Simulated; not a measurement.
# PbVO3, RPBE with spin-orbit coupling: a self-consistent calculation at fixed positions

Program: an electronic-structure code (development build), plane waves with its own PAW datasets. The cell is strained, with displaced atoms. It was generated, and needn't be a real material.

## Input

Lengths are in Å, energies in eV and positions fractional. Keys for the starting density, mixing and convergence are left out.

```yaml
crystal:
  lattice:
    - [3.94924, 0.009983, -0.029291]
    - [0.009983, 3.936508, 0.028862]
    - [-0.035811, 0.035287, 4.799235]
  atoms:
    - { symbol: Pb, position: [0.007585, 0.963129, 0.960137] }
    - { symbol: V, position: [0.555527, 0.50761, 0.568738], spin: 2, spin_axis: [-0.00746, 0.00735, 0.99995] }
    - { symbol: O, position: [0.495931, 0.532717, 0.154897] }
    - { symbol: O, position: [0.453419, 0.028639, 0.696188] }
    - { symbol: O, position: [0.997844, 0.450299, 0.641191] }
kpoints:
  mp_grid: { grid: [5, 5, 4], shift: [0.5, 0.0, 0.5] }
magnetization:
  noncollinear: true
  spin_orbit: true
scf:
  occupations: { method: gaussian, width: 0.0539 }
hamiltonian:
  pseudopotentials: { kind: paw_fr }
  xc: rpbe
basis:
  ecutwfc: 420
```

## Result

- Free energy: -16584.7975 eV per cell, -3316.9595 eV per atom (its zero depends on the PAW datasets)
- Energy extrapolated to zero smearing: -16584.7950 eV per cell
- Valence electrons: 45
- k-points at the start of the run: 100
- Spin: spinor wavefunctions
- Total spin moment of the cell: about (-0.9, -0.3, 0.2) μB

Electrons near each atom are the smooth valence density's integral over a sphere (radii in Å: Pb 1.40, V 1.40, O 0.95). The spheres may overlap, only waves up to 11 Å⁻¹ are summed, and the values aren't ionic charges. The spin moments are the program's own, under a smooth weight round each atom that overlaps its neighbours', so an atom can show some of a neighbour's spin and they needn't add up to the total.

| Atom | Electrons | Spin moment (x, y, z), μB |
|---|---|---|
| Pb 1 | 11.93 | 0.00, 0.00, 0.00 |
| V 2 | 12.58 | -0.96, -0.30, 0.17 |
| O 3 | 5.50 | 0.05, 0.02, -0.01 |
| O 4 | 5.65 | -0.02, -0.01, 0.01 |
| O 5 | 5.68 | -0.07, -0.02, 0.01 |

Long-wave Fourier components of the smooth valence density, as the integral over the cell of the density times exp(-iG·r), in electrons:

| h k l | d, Å | Re | Im |
|---|---|---|---|
| 0 0 1 | 4.798 | -1.43 | 11.7 |
| 1 0 0 | 3.949 | -4.62 | 1.35 |
| 0 1 0 | 3.936 | -5.30 | 1.15 |
| 1 0 -1 | 3.072 | 10.6 | -4.35 |
| 0 1 1 | 3.066 | 15.6 | 5.96 |
| 1 0 1 | 3.027 | 10.4 | -0.79 |
| 0 1 -1 | 3.022 | 11.4 | 0.10 |
| 1 1 0 | 2.795 | 9.84 | -4.36 |
| 1 -1 0 | 2.780 | 10.3 | -3.95 |
| 1 -1 -1 | 2.428 | 2.14 | 5.64 |
| 1 1 -1 | 2.415 | 3.63 | 9.38 |
| 1 1 1 | 2.415 | 6.95 | -1.26 |
| 0 0 2 | 2.399 | 4.45 | -12.0 |
| 1 -1 1 | 2.384 | 7.47 | -4.09 |

This state isn't known to be the ground state.
